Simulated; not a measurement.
# V2F6, PBE: a self-consistent calculation at fixed positions

Program: an electronic-structure code (development build), plane waves with its own PAW datasets. The cell is a known structure type with other elements put in, at an estimated volume. It was generated, and needn't be a real material.

## Input

Lengths are in Å, energies in eV and positions fractional. Keys for the starting density, mixing and convergence are left out.

```yaml
crystal:
  lattice:
    - [3.8753156, 0.0, 0.0]
    - [0.0, 3.8753156, 0.0]
    - [0.0, 0.0, 7.75063119]
  atoms:
    - { symbol: V, position: [0.0, 0.0, 0.0], spin: 2.0 }
    - { symbol: V, position: [0.0, 0.0, 0.5], spin: 2.0 }
    - { symbol: F, position: [0.5, 0.0, 0.0] }
    - { symbol: F, position: [0.5, 0.0, 0.5] }
    - { symbol: F, position: [0.0, 0.5, 0.0] }
    - { symbol: F, position: [0.0, 0.5, 0.5] }
    - { symbol: F, position: [0.0, 0.0, 0.25] }
    - { symbol: F, position: [0.0, 0.0, 0.75] }
kpoints:
  mp_grid: { grid: [5, 5, 3], shift: [0.0, 0.0, 0.0] }
magnetization:
  spin_polarized: true
scf:
  occupations: { method: fermi_dirac, width: 0.0186 }
hamiltonian:
  pseudopotentials: { kind: paw }
  xc: pbe
basis:
  ecutwfc: 420
```

## Result

- Free energy: -10681.3557 eV per cell, -1335.1695 eV per atom (its zero depends on the PAW datasets)
- Energy extrapolated to zero smearing: -10681.3513 eV per cell
- Valence electrons: 68
- k-points at the start of the run: 12
- Spin: collinear
- Total spin moment of the cell: about 4.0 μB

Electrons near each atom are the smooth valence density's integral over a sphere (radii in Å: V 1.40, F 0.96). The spheres may overlap, only waves up to 11 Å⁻¹ are summed, and the values aren't ionic charges. The spin moments are the program's own, from other spheres that don't overlap.

| Atom | Electrons | Spin moment, μB |
|---|---|---|
| V 1 | 12.87 | 1.52 |
| V 2 | 12.87 | 1.52 |
| F 3 | 6.75 | 0.01 |
| F 4 | 6.75 | 0.01 |
| F 5 | 6.75 | 0.01 |
| F 6 | 6.75 | 0.01 |
| F 7 | 6.75 | 0.01 |
| F 8 | 6.75 | 0.01 |

Long-wave Fourier components of the smooth valence density, as the integral over the cell of the density times exp(-iG·r), in electrons:

| h k l | d, Å | Re | Im |
|---|---|---|---|
| 0 1 0 | 3.875 | 31.0 | 0.00 |
| 1 0 0 | 3.875 | 31.0 | 0.00 |
| 0 0 2 | 3.875 | 31.0 | 0.00 |
| 1 1 0 | 2.740 | 4.97 | 0.00 |
| 1 -1 0 | 2.740 | 4.97 | 0.00 |
| 0 1 2 | 2.740 | 4.95 | 0.00 |
| 0 1 -2 | 2.740 | 4.95 | 0.00 |
| 1 0 2 | 2.740 | 4.95 | 0.00 |
| 1 0 -2 | 2.740 | 4.95 | 0.00 |
| 1 1 2 | 2.237 | -13.7 | 0.00 |
| 1 1 -2 | 2.237 | -13.7 | 0.00 |
| 1 -1 2 | 2.237 | -13.7 | 0.00 |
| 1 -1 -2 | 2.237 | -13.7 | 0.00 |
| 0 2 0 | 1.938 | 34.2 | 0.00 |

This state isn't known to be the ground state.
